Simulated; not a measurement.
# Zn2Sb2Ca, PBE: a self-consistent calculation at fixed positions

Program: an electronic-structure code (development build), plane waves with its own PAW datasets. The cell is a known structure type with other elements put in, at an estimated volume. It was generated, and needn't be a real material.

## Input

Lengths are in Å, energies in eV and positions fractional. Keys for the starting density, mixing and convergence are left out.

```yaml
crystal:
  lattice:
    - [2.234839, 3.870853, 0.0]
    - [-2.234839, 3.870853, 0.0]
    - [0.0, 0.0, 7.303969]
  atoms:
    - { symbol: Zn, position: [0.3333, 0.3334, 0.6297] }
    - { symbol: Zn, position: [0.6667, 0.6666, 0.3703] }
    - { symbol: Sb, position: [0.3333, 0.3334, 0.2387] }
    - { symbol: Sb, position: [0.6667, 0.6666, 0.7613] }
    - { symbol: Ca, position: [0.0, 0.0, 0.0] }
kpoints:
  mp_grid: { grid: [5, 5, 3], shift: [0.0, 0.0, 0.5] }
magnetization:
  spin_polarized: false
scf:
  occupations: { method: fermi_dirac }
  lower_state_search: "off"
hamiltonian:
  pseudopotentials: { kind: paw }
  xc: pbe
basis:
  ecutwfc: 420
```

## Result

- Free energy: -21426.0083 eV per cell, -4285.2017 eV per atom (its zero depends on the PAW datasets)
- Energy extrapolated to zero smearing: -21425.9999 eV per cell
- Valence electrons: 64
- k-points at the start of the run: 24
- Spin: not polarised

Electrons near each atom are the smooth valence density's integral over a sphere (radii in Å: Zn 1.40, Sb 1.40, Ca 1.40). The spheres may overlap, only waves up to 11 Å⁻¹ are summed, and the values aren't ionic charges.

| Atom | Electrons |
|---|---|
| Zn 1 | 11.11 |
| Zn 2 | 11.11 |
| Sb 3 | 13.25 |
| Sb 4 | 13.25 |
| Ca 5 | 8.48 |

Long-wave Fourier components of the smooth valence density, as its integral over the cell times exp(-iG·r), in electrons:

| h k l | d, Å | Re | Im |
|---|---|---|---|
| 0 0 1 | 7.304 | -4.60 | 0.00 |
| 0 1 0 | 3.871 | -13.5 | 0.00 |
| 1 1 0 | 3.871 | -13.5 | 0.00 |
| 1 0 0 | 3.871 | -13.5 | 0.00 |
| 0 0 2 | 3.652 | -15.0 | 0.00 |
| 0 1 1 | 3.420 | 5.90 | 0.00 |
| 0 1 -1 | 3.420 | 17.3 | 0.00 |
| 1 1 1 | 3.420 | 17.3 | 0.00 |
| 1 1 -1 | 3.420 | 5.89 | 0.00 |
| 1 0 1 | 3.420 | 5.89 | 0.00 |
| 1 0 -1 | 3.420 | 17.3 | 0.00 |
| 0 1 2 | 2.656 | -2.09 | 0.00 |
| 0 1 -2 | 2.656 | 28.9 | 0.00 |
| 1 1 2 | 2.656 | 28.9 | 0.00 |

This state isn't known to be the ground state.
